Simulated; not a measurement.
# Cl6HfTe4, r2SCAN: a self-consistent calculation at fixed positions

Program: an electronic-structure code (development build), plane waves with its own PAW datasets. The cell is strained, with displaced atoms. It was generated, and needn't be a real material.

## Input

Lengths are in Å, energies in eV and positions fractional. Keys for the starting density, mixing and convergence are left out.

```yaml
crystal:
  lattice:
    - [6.913194, 0.053759, 0.019907]
    - [0.693086, 6.657631, -0.028142]
    - [2.022002, 1.949596, 7.307015]
  atoms:
    - { symbol: Cl, position: [0.120082, 0.64079, 0.106584] }
    - { symbol: Cl, position: [0.868965, 0.341653, 0.888325] }
    - { symbol: Hf, position: [0.997381, 0.999398, 0.997423] }
    - { symbol: Cl, position: [0.207861, 0.015951, 0.690875] }
    - { symbol: Cl, position: [0.774116, 0.96024, 0.309292] }
    - { symbol: Cl, position: [0.274302, 0.127367, 0.082191] }
    - { symbol: Cl, position: [0.724245, 0.870301, 0.919826] }
    - { symbol: Te, position: [0.489121, 0.428828, 0.289765] }
    - { symbol: Te, position: [0.500888, 0.566146, 0.725334] }
    - { symbol: Te, position: [0.274666, 0.695468, 0.465905] }
    - { symbol: Te, position: [0.724177, 0.340925, 0.531779] }
kpoints:
  mp_grid: { grid: [3, 3, 3], shift: [0.5, 0.0, 0.0] }
magnetization:
  spin_polarized: false
scf:
  occupations: { method: gaussian, width: 0.0348 }
  lower_state_search: "off"
hamiltonian:
  pseudopotentials: { kind: paw }
  xc: r2scan
basis:
  ecutwfc: 500
```

## Result

- Free energy: -50225.6303 eV per cell, -4565.9664 eV per atom (its zero depends on the PAW datasets)
- Energy extrapolated to zero smearing: -50225.6303 eV per cell
- Valence electrons: 132
- k-points at the start of the run: 14
- Spin: not polarised

Electrons near each atom are the smooth valence density's integral over a sphere (radii in Å: Cl 1.28, Hf 1.40, Te 1.40). The spheres may overlap, only waves up to 11 Å⁻¹ are summed, and the values aren't ionic charges.

| Atom | Electrons |
|---|---|
| Cl 1 | 6.25 |
| Cl 2 | 6.28 |
| Hf 3 | 23.94 |
| Cl 4 | 6.27 |
| Cl 5 | 6.25 |
| Cl 6 | 6.23 |
| Cl 7 | 6.25 |
| Te 8 | 14.01 |
| Te 9 | 14.03 |
| Te 10 | 13.98 |
| Te 11 | 14.06 |

Long-wave Fourier components of the smooth valence density, as its integral over the cell times exp(-iG·r), in electrons:

| h k l | d, Å | Re | Im |
|---|---|---|---|
| 0 0 1 | 7.310 | 6.25 | 0.52 |
| 1 0 0 | 6.664 | 0.28 | -0.04 |
| 0 1 0 | 6.438 | -0.78 | 1.68 |
| 1 0 1 | 5.658 | 29.3 | 1.26 |
| 0 1 1 | 5.577 | 34.0 | -1.21 |
| 1 1 1 | 4.842 | 13.2 | 5.11 |
| 1 1 0 | 4.734 | 60.1 | -0.97 |
| 1 -1 0 | 4.533 | 23.8 | -1.55 |
| 1 0 -1 | 4.418 | 38.8 | 0.05 |
| 0 1 -1 | 4.322 | 35.3 | -0.72 |
| 1 -1 -1 | 3.873 | 32.0 | 2.29 |
| 1 -1 1 | 3.833 | 27.3 | 3.39 |
| 0 0 2 | 3.655 | 19.2 | 2.77 |
| 1 0 2 | 3.595 | 24.3 | -0.88 |

This state isn't known to be the ground state.
